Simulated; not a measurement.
# Ta2Hf6, HSE06: a self-consistent calculation at fixed positions

Program: an electronic-structure code (development build), plane waves with its own PAW datasets. The cell is a known structure type with other elements put in, at an estimated volume. It was generated, and needn't be a real material.

## Input

Lengths are in Å, energies in eV and positions fractional. Keys for the starting density, mixing and convergence are left out.

```yaml
crystal:
  lattice:
    - [5.688963, 0.0, 0.0]
    - [0.0, 5.688963, 0.0]
    - [0.0, 0.0, 5.688963]
  atoms:
    - { symbol: Ta, position: [0.0, 0.0, 0.0] }
    - { symbol: Ta, position: [0.5, 0.5, 0.5] }
    - { symbol: Hf, position: [0.25, 0.0, 0.5] }
    - { symbol: Hf, position: [0.5, 0.75, 0.0] }
    - { symbol: Hf, position: [0.75, 0.0, 0.5] }
    - { symbol: Hf, position: [0.5, 0.25, 0.0] }
    - { symbol: Hf, position: [0.0, 0.5, 0.75] }
    - { symbol: Hf, position: [0.0, 0.5, 0.25] }
kpoints:
  mp_grid: { grid: [2, 2, 2], shift: [0, 0, 0] }
magnetization:
  spin_polarized: false
scf:
  occupations: { method: cold, width: 0.0228 }
hamiltonian:
  pseudopotentials: { kind: paw }
  xc: hse06
basis:
  ecutwfc: 420
```

## Result

The hybrid ran on the mesh above. Its free energy and density were then corrected to a 3×3×3 mesh, by adding the change that a PBE run showed between the two meshes.

- Free energy: -114192.2831 eV per cell, -14274.0354 eV per atom (its zero depends on the PAW datasets)
- Valence electrons: 182
- k-points at the start of the run: 4
- Spin: not polarised

Electrons near each atom are the smooth valence density's integral over a sphere (radii in Å: Ta 1.40, Hf 1.40). The spheres may overlap, only waves up to 11 Å⁻¹ are summed, and the values aren't ionic charges.

| Atom | Electrons |
|---|---|
| Ta 1 | 10.94 |
| Ta 2 | 10.94 |
| Hf 3 | 23.89 |
| Hf 4 | 23.89 |
| Hf 5 | 23.89 |
| Hf 6 | 23.89 |
| Hf 7 | 23.89 |
| Hf 8 | 23.89 |

Long-wave Fourier components of the smooth valence density, as its integral over the cell times exp(-iG·r), in electrons:

| h k l | d, Å | Re | Im |
|---|---|---|---|
| 0 1 1 | 4.023 | -23.4 | 0.00 |
| 0 1 -1 | 4.023 | -23.4 | 0.00 |
| 1 0 1 | 4.023 | -23.4 | 0.00 |
| 1 0 -1 | 4.023 | -23.4 | 0.00 |
| 1 1 0 | 4.023 | -23.4 | 0.00 |
| 1 -1 0 | 4.023 | -23.4 | 0.00 |
| 0 0 2 | 2.845 | 45.5 | 0.00 |
| 0 2 0 | 2.845 | 45.5 | 0.00 |
| 2 0 0 | 2.845 | 45.5 | 0.00 |
| 0 1 2 | 2.544 | 61.3 | 0.00 |
| 0 1 -2 | 2.544 | 61.3 | 0.00 |
| 0 2 1 | 2.544 | -61.3 | 0.00 |
| 0 2 -1 | 2.544 | -61.3 | 0.00 |
| 1 0 2 | 2.544 | -61.3 | 0.00 |

This state isn't known to be the ground state.
